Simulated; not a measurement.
# Zr2Cs4Cl12Ag3Ge3Y3, a composed functional: a self-consistent calculation at fixed positions

Program: an electronic-structure code (development build), plane waves with its own PAW datasets. The cell is a stack of two films. It was generated, and needn't be a real material.

## Input

Lengths are in Å, energies in eV and positions fractional. Keys for the starting density, mixing and convergence are left out.

```yaml
crystal:
  lattice:
    - [7.041249, -0.059938, -0.024402]
    - [3.468716, 6.087697, -0.082114]
    - [-0.058445, -0.193354, 17.011031]
  atoms:
    - { symbol: Zr, position: [0.446796, 0.431935, 0.169633] }
    - { symbol: Zr, position: [0.749501, 0.820953, 0.541547] }
    - { symbol: Cs, position: [0.771655, 0.832147, 0.285029] }
    - { symbol: Cs, position: [0.026304, 0.19775, 0.607354] }
    - { symbol: Cs, position: [0.092015, 0.185781, 0.084352] }
    - { symbol: Cs, position: [0.421204, 0.504921, 0.458712] }
    - { symbol: Cl, position: [0.284136, 0.796669, 0.268043] }
    - { symbol: Cl, position: [0.600187, 0.141016, 0.618866] }
    - { symbol: Cl, position: [0.729633, 0.349707, 0.254791] }
    - { symbol: Cl, position: [0.053934, 0.668549, 0.627007] }
    - { symbol: Cl, position: [0.588072, 0.143713, 0.081735] }
    - { symbol: Cl, position: [0.916426, 0.503711, 0.45818] }
    - { symbol: Cl, position: [0.119821, 0.665421, 0.094423] }
    - { symbol: Cl, position: [0.467196, 0.934791, 0.456803] }
    - { symbol: Cl, position: [0.566598, 0.656311, 0.093994] }
    - { symbol: Cl, position: [0.933055, 0.968762, 0.44605] }
    - { symbol: Cl, position: [0.323203, 0.265247, 0.263792] }
    - { symbol: Cl, position: [0.593907, 0.682433, 0.615261] }
    - { symbol: Ag, position: [0.504879, 0.48936, 0.802751] }
    - { symbol: Ag, position: [0.983829, 0.767888, 0.802519] }
    - { symbol: Ag, position: [0.21257, 0.034412, 0.803] }
    - { symbol: Ge, position: [0.258878, 0.774503, 0.912679] }
    - { symbol: Ge, position: [0.591047, 0.095533, 0.800178] }
    - { symbol: Ge, position: [0.921756, 0.478936, 0.787829] }
    - { symbol: "Y", position: [0.88662, 0.141683, 0.909531] }
    - { symbol: "Y", position: [0.679873, 0.755829, 0.915172] }
    - { symbol: "Y", position: [0.283369, 0.338598, 0.93862] }
kpoints:
  mp_grid: { grid: [3, 3, 1], shift: [0.0, 0.5, 0.5] }
magnetization:
  spin_polarized: false
scf:
  occupations: { method: fermi_dirac }
  lower_state_search: "off"
hamiltonian:
  pseudopotentials: { kind: paw }
  xc: { exchange: pbe, correlation: pbe }
basis:
  ecutwfc: 420
```

## Result

- Free energy: -91236.9372 eV per cell, -3379.1458 eV per atom (its zero depends on the PAW datasets)
- Energy extrapolated to zero smearing: -91236.8127 eV per cell
- Valence electrons: 276
- k-points at the start of the run: 5
- Spin: not polarised

Electrons near each atom are the smooth valence density's integral over a sphere (radii in Å: Zr 1.40, Cs 1.40, Cl 1.28, Ag 1.40, Ge 1.40, Y 1.40). The spheres may overlap, only waves up to 11 Å⁻¹ are summed, and the values aren't ionic charges.

| Atom | Electrons |
|---|---|
| Zr 1 | 10.28 |
| Zr 2 | 10.53 |
| Cs 3 | 6.71 |
| Cs 4 | 6.72 |
| Cs 5 | 6.72 |
| Cs 6 | 6.71 |
| Cl 7 | 6.21 |
| Cl 8 | 6.32 |
| Cl 9 | 6.31 |
| Cl 10 | 6.30 |
| Cl 11 | 6.34 |
| Cl 12 | 6.32 |
| Cl 13 | 6.26 |
| Cl 14 | 6.37 |
| Cl 15 | 6.26 |
| Cl 16 | 6.26 |
| Cl 17 | 6.27 |
| Cl 18 | 6.40 |
| Ag 19 | 18.07 |
| Ag 20 | 18.32 |
| Ag 21 | 18.12 |
| Ge 22 | 13.11 |
| Ge 23 | 12.94 |
| Ge 24 | 13.00 |
| Y 25 | 9.02 |
| Y 26 | 8.87 |
| Y 27 | 8.81 |

Long-wave Fourier components of the smooth valence density, as its integral over the cell times exp(-iG·r), in electrons:

| h k l | d, Å | Re | Im |
|---|---|---|---|
| 0 0 1 | 17.007 | 31.5 | 62.0 |
| 0 0 2 | 8.504 | -28.2 | 38.8 |
| 1 0 0 | 6.147 | -7.35 | 1.36 |
| 0 1 0 | 6.116 | -1.81 | 18.9 |
| 1 1 0 | 6.057 | 7.45 | 14.2 |
| 0 1 -1 | 5.797 | 6.35 | -18.2 |
| 1 0 1 | 5.791 | -8.26 | -6.58 |
| 1 0 -1 | 5.772 | -1.32 | -43.0 |
| 1 1 -1 | 5.738 | 17.3 | 3.86 |
| 0 1 1 | 5.713 | -16.3 | 1.41 |
| 1 1 1 | 5.675 | 22.4 | -3.80 |
| 0 0 3 | 5.669 | -71.9 | 0.38 |
| 0 1 -2 | 5.020 | 20.7 | -2.47 |
| 1 0 2 | 4.994 | 11.2 | 12.0 |

This state isn't known to be the ground state.
